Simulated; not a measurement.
# Ca2I2F10, r2SCAN: a self-consistent calculation at fixed positions

Program: an electronic-structure code (development build), plane waves with its own PAW datasets. The cell is a known structure type with other elements put in, at an estimated volume. It was generated, and needn't be a real material.

## Input

Lengths are in Å, energies in eV and positions fractional. Keys for the starting density, mixing and convergence are left out.

```yaml
crystal:
  lattice:
    - [4.780673, 3.466427, 0.0]
    - [4.780673, -3.466427, 0.0]
    - [3.413714, 0.0, -7.307417]
  atoms:
    - { symbol: Ca, position: [0.5424, 0.4576, 0.75] }
    - { symbol: Ca, position: [0.4576, 0.5424, 0.25] }
    - { symbol: I, position: [0.0, 0.0, 0.0] }
    - { symbol: I, position: [0.0, 0.0, 0.5] }
    - { symbol: F, position: [0.9422, 0.0578, 0.75] }
    - { symbol: F, position: [0.0578, 0.9422, 0.25] }
    - { symbol: F, position: [0.7283, 0.2945, 0.0263] }
    - { symbol: F, position: [0.7055, 0.2717, 0.4737] }
    - { symbol: F, position: [0.2717, 0.7055, 0.9737] }
    - { symbol: F, position: [0.2945, 0.7283, 0.5263] }
    - { symbol: F, position: [0.7611, 0.7967, 0.113] }
    - { symbol: F, position: [0.2033, 0.2389, 0.387] }
    - { symbol: F, position: [0.2389, 0.2033, 0.887] }
    - { symbol: F, position: [0.7967, 0.7611, 0.613] }
kpoints:
  mp_grid: { grid: [4, 4, 3], shift: [0.0, 0.0, 0.5] }
magnetization:
  spin_polarized: false
scf:
  occupations: { method: fermi_dirac }
  lower_state_search: "off"
hamiltonian:
  pseudopotentials: { kind: paw }
  xc: r2scan
basis:
  ecutwfc: 500
```

## Result

- Free energy: -26789.7886 eV per cell, -1913.5563 eV per atom (its zero depends on the PAW datasets)
- Energy extrapolated to zero smearing: -26789.6735 eV per cell
- Valence electrons: 124
- k-points at the start of the run: 17
- Spin: not polarised

Electrons near each atom are the smooth valence density's integral over a sphere (radii in Å: Ca 1.40, I 1.40, F 0.96). The spheres may overlap, only waves up to 11 Å⁻¹ are summed, and the values aren't ionic charges.

| Atom | Electrons |
|---|---|
| Ca 1 | 8.27 |
| Ca 2 | 8.27 |
| I 3 | 15.86 |
| I 4 | 15.86 |
| F 5 | 6.82 |
| F 6 | 6.82 |
| F 7 | 6.78 |
| F 8 | 6.78 |
| F 9 | 6.78 |
| F 10 | 6.78 |
| F 11 | 6.80 |
| F 12 | 6.80 |
| F 13 | 6.80 |
| F 14 | 6.80 |

Long-wave Fourier components of the smooth valence density, as its integral over the cell times exp(-iG·r), in electrons:

| h k l | d, Å | Re | Im |
|---|---|---|---|
| 0 1 0 | 5.413 | 24.2 | 0.00 |
| 1 0 0 | 5.413 | 24.2 | 0.00 |
| 0 1 1 | 5.032 | 4.32 | 0.00 |
| 1 0 1 | 5.032 | -4.32 | 0.00 |
| 1 1 0 | 4.331 | 53.3 | 0.00 |
| 0 1 -1 | 3.886 | -3.23 | 0.00 |
| 1 0 -1 | 3.886 | 3.23 | 0.00 |
| 1 1 2 | 3.658 | 24.5 | 0.00 |
| 0 0 2 | 3.654 | 24.4 | 0.00 |
| 0 1 2 | 3.486 | 41.9 | 0.00 |
| 1 0 2 | 3.486 | 41.9 | 0.00 |
| 1 -1 0 | 3.466 | 43.1 | 0.00 |
| 1 -1 1 | 3.132 | 0.27 | 0.00 |
| 1 -1 -1 | 3.132 | -0.27 | 0.00 |

This state isn't known to be the ground state.
